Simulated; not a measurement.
# Ta4P3, PBE: a self-consistent calculation at fixed positions

Program: an electronic-structure code (development build), plane waves with its own PAW datasets. The cell is a crystal's, with a point defect. It was generated, and needn't be a real material.

## Input

Lengths are in Å, energies in eV and positions fractional. Keys for the starting density, mixing and convergence are left out.

```yaml
crystal:
  lattice:
    - [-1.624751, 1.583333, 5.84339]
    - [3.336133, 0.059512, 0.007928]
    - [0.119025, 6.442237, 0.002959]
  atoms:
    - { symbol: Ta, position: [0.000545, 0.039045, 0.010175] }
    - { symbol: Ta, position: [0.986266, 0.007579, 0.515804] }
    - { symbol: Ta, position: [0.508796, 0.280391, 0.63097] }
    - { symbol: Ta, position: [0.4993, 0.261135, 0.129] }
    - { symbol: P, position: [0.960055, 0.505143, 0.254975] }
    - { symbol: P, position: [0.01055, 0.525542, 0.761444] }
    - { symbol: P, position: [0.509665, 0.770083, 0.365578] }
kpoints:
  mp_grid: { grid: [3, 6, 3], shift: [0.5, 0.0, 0.0] }
magnetization:
  spin_polarized: false
scf:
  occupations: { method: fermi_dirac }
  lower_state_search: "off"
hamiltonian:
  pseudopotentials: { kind: paw }
  xc: pbe
basis:
  ecutwfc: 420
```

## Result

- Free energy: -41993.6983 eV per cell, -5999.0998 eV per atom (its zero depends on the PAW datasets)
- Energy extrapolated to zero smearing: -41993.6033 eV per cell
- Valence electrons: 67
- k-points at the start of the run: 28
- Spin: not polarised

Electrons near each atom are the smooth valence density's integral over a sphere (radii in Å: Ta 1.40, P 1.39). The spheres may overlap, only waves up to 11 Å⁻¹ are summed, and the values aren't ionic charges.

| Atom | Electrons |
|---|---|
| Ta 1 | 11.77 |
| Ta 2 | 11.53 |
| Ta 3 | 11.11 |
| Ta 4 | 11.28 |
| P 5 | 5.36 |
| P 6 | 5.40 |
| P 7 | 5.41 |

Long-wave Fourier components of the smooth valence density, as its integral over the cell times exp(-iG·r), in electrons:

| h k l | d, Å | Re | Im |
|---|---|---|---|
| 0 0 1 | 6.207 | -2.31 | -2.50 |
| 1 0 0 | 5.847 | 3.70 | 2.32 |
| 1 0 1 | 4.966 | 3.14 | 1.48 |
| 1 0 -1 | 3.783 | 1.40 | -3.62 |
| 0 1 0 | 3.211 | 8.34 | -13.5 |
| 1 -1 0 | 3.203 | 11.2 | -9.94 |
| 1 0 2 | 3.105 | 11.2 | 9.85 |
| 0 0 2 | 3.103 | 8.58 | -13.4 |
| 0 1 1 | 2.983 | 1.12 | -3.01 |
| 2 0 1 | 2.966 | 0.38 | -1.48 |
| 2 0 0 | 2.923 | 30.2 | 0.83 |
| 1 -1 1 | 2.894 | 0.51 | 0.18 |
| 1 -1 -1 | 2.800 | -1.15 | -0.90 |
| 0 1 -1 | 2.736 | -0.50 | -1.75 |

This state isn't known to be the ground state.
